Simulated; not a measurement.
# EuRbO2, a composed functional: a self-consistent calculation at fixed positions

Program: an electronic-structure code (development build), plane waves with its own PAW datasets. The cell is strained, with displaced atoms. It was generated, and needn't be a real material.

## Input

Lengths are in Å, energies in eV and positions fractional. Keys for the starting density, mixing and convergence are left out.

```yaml
crystal:
  lattice:
    - [3.631336, -0.010713, 0.038747]
    - [-1.824946, 3.137299, -0.02851]
    - [-1.748144, 1.030111, 6.326796]
  atoms:
    - { symbol: Eu, position: [0.595389, 0.521654, 0.517947], spin: 7.0 }
    - { symbol: Rb, position: [0.990991, 0.000255, 0.062651] }
    - { symbol: O, position: [0.237626, 0.738785, 0.704991] }
    - { symbol: O, position: [0.8417, 0.314064, 0.331632] }
kpoints:
  mp_grid: { grid: [6, 6, 3], shift: [0, 0, 0] }
magnetization:
  spin_polarized: true
scf:
  occupations: { method: fermi_dirac }
hamiltonian:
  pseudopotentials: { kind: paw }
  xc:
    exchange: pbe
    correlation: pbe
    exx: { coeff: 0.226, omega: 0.32 }
basis:
  ecutwfc: 420
```

## Result

- Free energy: -13176.0302 eV per cell, -3294.0075 eV per atom (its zero depends on the PAW datasets)
- Energy extrapolated to zero smearing: -13176.0302 eV per cell
- Valence electrons: 38
- k-points at the start of the run: 56
- Spin: collinear
- Total spin moment of the cell: about 6.0 μB

Electrons near each atom are the smooth valence density's integral over a sphere (radii in Å: Eu 1.40, Rb 1.40, O 0.95). The spheres may overlap, only waves up to 11 Å⁻¹ are summed, and the values aren't ionic charges. The spin moments are the program's own, from other spheres that don't overlap.

| Atom | Electrons | Spin moment, μB |
|---|---|---|
| Eu 1 | 14.79 | 5.85 |
| Rb 2 | 7.55 | 0.00 |
| O 3 | 5.66 | -0.07 |
| O 4 | 5.72 | -0.05 |

Long-wave Fourier components of the smooth valence density, as its integral over the cell times exp(-iG·r), in electrons:

| h k l | d, Å | Re | Im |
|---|---|---|---|
| 0 0 1 | 6.348 | -12.1 | -0.62 |
| 0 0 2 | 3.174 | 6.43 | -3.85 |
| 1 0 0 | 3.099 | -0.78 | 5.04 |
| 1 -1 -1 | 3.096 | -2.41 | 5.34 |
| 0 1 0 | 3.093 | -7.56 | 1.67 |
| 1 -1 0 | 3.010 | 3.58 | -3.27 |
| 0 1 1 | 2.970 | 5.89 | -1.86 |
| 1 0 -1 | 2.962 | 3.01 | -1.42 |
| 1 0 1 | 2.637 | 15.6 | -8.88 |
| 0 1 -1 | 2.624 | 19.9 | 0.67 |
| 1 -1 -2 | 2.600 | 16.6 | 1.54 |
| 1 -1 1 | 2.453 | -0.12 | 2.57 |
| 0 1 2 | 2.412 | 0.95 | -1.88 |
| 1 0 -2 | 2.401 | -1.72 | 4.86 |

This state isn't known to be the ground state.
